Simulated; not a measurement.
# Se8Tm8, PBE: a self-consistent calculation at fixed positions

Program: an electronic-structure code (development build), plane waves with its own PAW datasets. The cell is strained, with displaced atoms. It was generated, and needn't be a real material.

## Input

Lengths are in Å, energies in eV and positions fractional. Keys for the starting density, mixing and convergence are left out.

```yaml
crystal:
  lattice:
    - [0.12137, 5.863481, 5.844155]
    - [8.685521, -2.754712, 0.005027]
    - [5.927614, 5.921224, 0.063628]
  atoms:
    - { symbol: Se, position: [0.030261, 0.033891, 0.977099] }
    - { symbol: Se, position: [0.008074, 0.979866, 0.512039] }
    - { symbol: Se, position: [0.517164, 0.518938, 0.227328] }
    - { symbol: Se, position: [0.497725, 0.485235, 0.752685] }
    - { symbol: Se, position: [0.501553, 0.995113, 0.989972] }
    - { symbol: Se, position: [0.502955, 0.01321, 0.48921] }
    - { symbol: Se, position: [0.003752, 0.481401, 0.244972] }
    - { symbol: Se, position: [0.023872, 0.517303, 0.733691] }
    - { symbol: Tm, position: [0.486466, 0.237616, 0.160541] }
    - { symbol: Tm, position: [0.512454, 0.284781, 0.611652] }
    - { symbol: Tm, position: [0.005161, 0.752842, 0.367004] }
    - { symbol: Tm, position: [0.00456, 0.758806, 0.867735] }
    - { symbol: Tm, position: [0.004682, 0.266458, 0.093301] }
    - { symbol: Tm, position: [0.993054, 0.239118, 0.638976] }
    - { symbol: Tm, position: [0.460681, 0.70641, 0.405706] }
    - { symbol: Tm, position: [0.500465, 0.739225, 0.880338] }
kpoints:
  mp_grid: { grid: [3, 3, 4], shift: [0.5, 0.0, 0.5] }
magnetization:
  spin_polarized: false
scf:
  occupations: { method: fermi_dirac }
  lower_state_search: "off"
hamiltonian:
  pseudopotentials: { kind: paw }
  xc: pbe
basis:
  ecutwfc: 420
```

## Result

- Free energy: -147073.8059 eV per cell, -9192.1129 eV per atom (its zero depends on the PAW datasets)
- Energy extrapolated to zero smearing: -147072.3996 eV per cell
- Valence electrons: 312
- k-points at the start of the run: 18
- Spin: not polarised

Electrons near each atom are the smooth valence density's integral over a sphere (radii in Å: Se 1.40, Tm 1.40). The spheres may overlap, only waves up to 11 Å⁻¹ are summed, and the values aren't ionic charges.

| Atom | Electrons |
|---|---|
| Se 1 | 15.21 |
| Se 2 | 15.22 |
| Se 3 | 15.26 |
| Se 4 | 15.24 |
| Se 5 | 15.13 |
| Se 6 | 15.18 |
| Se 7 | 15.17 |
| Se 8 | 15.30 |
| Tm 9 | 20.95 |
| Tm 10 | 20.99 |
| Tm 11 | 20.88 |
| Tm 12 | 20.93 |
| Tm 13 | 20.97 |
| Tm 14 | 20.89 |
| Tm 15 | 21.02 |
| Tm 16 | 20.89 |

Long-wave Fourier components of the smooth valence density, as the integral over the cell of the density times exp(-iG·r), in electrons:

| h k l | d, Å | Re | Im |
|---|---|---|---|
| 1 0 1 | 7.115 | 4.33 | 7.81 |
| 0 1 1 | 7.065 | 1.33 | -0.38 |
| 1 -1 0 | 6.654 | 4.22 | -0.84 |
| 0 1 0 | 6.613 | -9.26 | -1.91 |
| 1 0 0 | 5.798 | 0.33 | -10.2 |
| 1 1 1 | 5.390 | -10.9 | -7.70 |
| 0 0 1 | 5.315 | -1.58 | 5.76 |
| 0 2 1 | 4.454 | -7.73 | -1.41 |
| 1 -1 1 | 4.436 | -6.96 | 16.9 |
| 1 1 2 | 4.189 | -0.43 | -15.1 |
| 1 -2 0 | 4.043 | -2.71 | -9.61 |
| 2 0 1 | 3.965 | 7.85 | -2.34 |
| 2 -1 1 | 3.933 | -2.44 | 1.19 |
| 1 -1 -1 | 3.918 | 8.22 | 2.80 |

This state isn't known to be the ground state. Spin polarisation was switched off, and a magnetic state may lie much lower.
